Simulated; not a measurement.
# Pb2Cl6, a composed functional: a self-consistent calculation at fixed positions

Program: an electronic-structure code (development build), plane waves with its own PAW datasets. The cell is a known structure type with other elements put in, then strained and with its atoms displaced. It was generated, and needn't be a real material.

## Input

Lengths are in Å, energies in eV and positions fractional. Keys for the starting density, mixing and convergence are left out.

```yaml
crystal:
  lattice:
    - [3.785987, 6.428261, 0.046795]
    - [-3.834466, 6.456251, 0.147331]
    - [-0.057055, 0.063606, 4.196366]
  atoms:
    - { symbol: Pb, position: [0.318711, 0.367599, 0.232354] }
    - { symbol: Pb, position: [0.647189, 0.693539, 0.767896] }
    - { symbol: Cl, position: [0.390541, 0.922622, 0.255335] }
    - { symbol: Cl, position: [0.091265, 0.316624, 0.743185] }
    - { symbol: Cl, position: [0.694628, 0.391843, 0.258843] }
    - { symbol: Cl, position: [0.610184, 0.084407, 0.747618] }
    - { symbol: Cl, position: [0.906638, 0.705753, 0.240193] }
    - { symbol: Cl, position: [0.295315, 0.618972, 0.773824] }
kpoints:
  mp_grid: { grid: [3, 3, 4], shift: [0.0, 0.0, 0.5] }
magnetization:
  spin_polarized: false
scf:
  occupations: { method: fermi_dirac }
  lower_state_search: "off"
hamiltonian:
  pseudopotentials: { kind: paw }
  xc: { exchange: r2scan, correlation: pbe }
basis:
  ecutwfc: 500
```

## Result

- Free energy: -30346.6769 eV per cell, -3793.3346 eV per atom (its zero depends on the PAW datasets)
- Energy extrapolated to zero smearing: -30346.5555 eV per cell
- Valence electrons: 70
- k-points at the start of the run: 18
- Spin: not polarised

Electrons near each atom are the smooth valence density's integral over a sphere (radii in Å: Pb 1.40, Cl 1.28). The spheres may overlap, only waves up to 11 Å⁻¹ are summed, and the values aren't ionic charges.

| Atom | Electrons |
|---|---|
| Pb 1 | 11.71 |
| Pb 2 | 11.70 |
| Cl 3 | 6.19 |
| Cl 4 | 6.17 |
| Cl 5 | 6.16 |
| Cl 6 | 6.16 |
| Cl 7 | 6.19 |
| Cl 8 | 6.23 |

Long-wave Fourier components of the smooth valence density, as its integral over the cell times exp(-iG·r), in electrons:

| h k l | d, Å | Re | Im |
|---|---|---|---|
| 0 1 0 | 6.577 | -14.6 | 2.68 |
| 1 0 0 | 6.538 | -14.9 | -1.28 |
| 1 1 0 | 6.440 | -14.5 | 1.62 |
| 0 0 1 | 4.194 | 2.47 | -0.04 |
| 1 -1 0 | 3.809 | 6.93 | 5.07 |
| 1 2 0 | 3.751 | 7.01 | -4.26 |
| 2 1 0 | 3.729 | 8.10 | 1.08 |
| 0 1 1 | 3.599 | -9.12 | 3.55 |
| 1 1 1 | 3.564 | 7.26 | -0.59 |
| 1 0 -1 | 3.542 | 6.31 | 0.59 |
| 1 0 1 | 3.518 | -7.96 | -1.85 |
| 0 1 -1 | 3.476 | 6.08 | -1.12 |
| 1 1 -1 | 3.467 | -8.08 | 2.26 |
| 0 2 0 | 3.288 | -7.42 | 3.33 |

This state isn't known to be the ground state.
